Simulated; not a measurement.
# Rb2Sn2Pt2Al4, r2SCAN: a self-consistent calculation at fixed positions

Program: an electronic-structure code (development build), plane waves with its own PAW datasets. The cell is a stack of two films. It was generated, and needn't be a real material.

## Input

Lengths are in Å, energies in eV and positions fractional. Keys for the starting density, mixing and convergence are left out.

```yaml
crystal:
  lattice:
    - [4.563154, 0.013558, 0.074587]
    - [-2.293319, -3.915338, -0.068756]
    - [0.256645, 0.125008, 15.481316]
  atoms:
    - { symbol: Rb, position: [0.599287, 0.989744, 0.220736] }
    - { symbol: Rb, position: [0.920685, 0.709131, 0.502071] }
    - { symbol: Sn, position: [0.979554, 0.704793, 0.073065] }
    - { symbol: Sn, position: [0.257328, 0.317191, 0.355366] }
    - { symbol: Pt, position: [0.375055, 0.36158, 0.686853] }
    - { symbol: Pt, position: [0.020409, 0.687893, 0.875092] }
    - { symbol: Al, position: [0.946719, 0.679257, 0.736964] }
    - { symbol: Al, position: [0.621429, 0.000518, 0.940238] }
    - { symbol: Al, position: [0.682788, 0.016008, 0.638199] }
    - { symbol: Al, position: [0.266437, 0.294212, 0.828855] }
kpoints:
  mp_grid: { grid: [5, 5, 2], shift: [0.5, 0.5, 0.0] }
magnetization:
  spin_polarized: false
scf:
  occupations: { method: fermi_dirac }
  lower_state_search: "off"
hamiltonian:
  pseudopotentials: { kind: paw }
  xc: r2scan
basis:
  ecutwfc: 500
```

## Result

- Free energy: -45869.0343 eV per cell, -4586.9034 eV per atom (its zero depends on the PAW datasets)
- Energy extrapolated to zero smearing: -45868.9288 eV per cell
- Valence electrons: 94
- k-points at the start of the run: 26
- Spin: not polarised

Electrons near each atom are the smooth valence density's integral over a sphere (radii in Å: Rb 1.40, Sn 1.40, Pt 1.40, Al 1.40). The spheres may overlap, only waves up to 11 Å⁻¹ are summed, and the values aren't ionic charges.

| Atom | Electrons |
|---|---|
| Rb 1 | 7.53 |
| Rb 2 | 7.53 |
| Sn 3 | 12.06 |
| Sn 4 | 12.13 |
| Pt 5 | 17.24 |
| Pt 6 | 17.24 |
| Al 7 | 2.62 |
| Al 8 | 1.78 |
| Al 9 | 1.93 |
| Al 10 | 2.40 |

Long-wave Fourier components of the smooth valence density, as its integral over the cell times exp(-iG·r), in electrons:

| h k l | d, Å | Re | Im |
|---|---|---|---|
| 0 0 1 | 15.474 | 4.35 | 12.0 |
| 0 0 2 | 7.737 | -8.83 | 4.91 |
| 0 0 3 | 5.158 | 6.78 | -4.21 |
| 1 -1 0 | 3.949 | 11.1 | -20.0 |
| 1 0 0 | 3.930 | 13.3 | -13.0 |
| 0 1 0 | 3.908 | -15.0 | 8.08 |
| 0 0 4 | 3.868 | -15.5 | 3.16 |
| 1 -1 1 | 3.860 | -7.44 | -7.12 |
| 1 0 1 | 3.828 | 20.9 | 8.35 |
| 0 1 -1 | 3.804 | 4.25 | 32.4 |
| 1 -1 -1 | 3.793 | -29.4 | -17.5 |
| 1 0 -1 | 3.791 | 10.3 | 5.65 |
| 0 1 1 | 3.775 | 0.36 | 8.79 |
| 1 -1 2 | 3.571 | -7.06 | -15.9 |

This state isn't known to be the ground state.
